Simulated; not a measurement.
# Ge6Ni6Pr2, a composed functional: a self-consistent calculation at fixed positions

Program: an electronic-structure code (development build), plane waves with its own PAW datasets. The cell is a known structure type with other elements put in, at an estimated volume. It was generated, and needn't be a real material.

## Input

Lengths are in Å, energies in eV and positions fractional. Keys for the starting density, mixing and convergence are left out.

```yaml
crystal:
  lattice:
    - [0.0, 4.048085, 0.0]
    - [4.048085, 0.0, 0.0]
    - [2.024042, 2.024042, -12.513429]
  atoms:
    - { symbol: Ge, position: [0.0, 0.0, 0.0] }
    - { symbol: Ni, position: [0.5553, 0.0553, 0.8894] }
    - { symbol: Ni, position: [0.0553, 0.5553, 0.8894] }
    - { symbol: Ni, position: [0.4447, 0.9447, 0.1106] }
    - { symbol: Ni, position: [0.9447, 0.4447, 0.1106] }
    - { symbol: Ge, position: [0.75, 0.25, 0.5] }
    - { symbol: Ge, position: [0.25, 0.75, 0.5] }
    - { symbol: Ge, position: [0.1063, 0.1063, 0.7874] }
    - { symbol: Ge, position: [0.8937, 0.8937, 0.2126] }
    - { symbol: Ni, position: [0.1999, 0.1999, 0.6002] }
    - { symbol: Ni, position: [0.8001, 0.8001, 0.3998] }
    - { symbol: Pr, position: [0.3465, 0.3465, 0.307] }
    - { symbol: Pr, position: [0.6535, 0.6535, 0.693] }
    - { symbol: Ge, position: [0.5, 0.5, 0.0] }
kpoints:
  mp_grid: { grid: [5, 5, 2], shift: [0.0, 0.0, 0.0] }
magnetization:
  spin_polarized: false
scf:
  occupations: { method: gaussian, width: 0.1268 }
  lower_state_search: "off"
hamiltonian:
  pseudopotentials: { kind: paw }
  xc:
    exchange: { pbe: { weight: 1.0, kappa: 1.152, mu: 0.1971 } }
    correlation: lda
basis:
  ecutwfc: 420
```

## Result

- Free energy: -75086.9007 eV per cell, -5363.3501 eV per atom (its zero depends on the PAW datasets)
- Energy extrapolated to zero smearing: -75086.7768 eV per cell
- Valence electrons: 218
- k-points at the start of the run: 18
- Spin: not polarised

Electrons near each atom are the smooth valence density's integral over a sphere (radii in Å: Ge 1.40, Ni 1.38, Pr 1.40). The spheres may overlap, only waves up to 11 Å⁻¹ are summed, and the values aren't ionic charges.

| Atom | Electrons |
|---|---|
| Ge 1 | 13.44 |
| Ni 2 | 17.96 |
| Ni 3 | 17.96 |
| Ni 4 | 17.96 |
| Ni 5 | 17.96 |
| Ge 6 | 13.25 |
| Ge 7 | 13.25 |
| Ge 8 | 13.40 |
| Ge 9 | 13.40 |
| Ni 10 | 18.04 |
| Ni 11 | 18.04 |
| Pr 12 | 10.50 |
| Pr 13 | 10.50 |
| Ge 14 | 13.30 |

Long-wave Fourier components of the smooth valence density, as its integral over the cell times exp(-iG·r), in electrons:

| h k l | d, Å | Re | Im |
|---|---|---|---|
| 0 0 1 | 12.513 | 23.4 | 0.00 |
| 0 0 2 | 6.257 | 34.5 | 0.00 |
| 0 0 3 | 4.171 | -21.2 | 0.00 |
| 0 1 0 | 3.996 | 18.1 | 0.00 |
| 0 1 1 | 3.996 | 18.1 | 0.00 |
| 1 0 0 | 3.996 | 18.1 | 0.00 |
| 1 0 1 | 3.996 | 18.1 | 0.00 |
| 0 1 -1 | 3.642 | -19.3 | 0.00 |
| 1 0 -1 | 3.642 | -19.3 | 0.00 |
| 0 1 2 | 3.642 | -19.3 | 0.00 |
| 1 0 2 | 3.642 | -19.3 | 0.00 |
| 0 1 3 | 3.147 | 7.11 | 0.00 |
| 0 1 -2 | 3.147 | 7.10 | 0.00 |
| 1 0 3 | 3.147 | 7.11 | 0.00 |

This state isn't known to be the ground state.
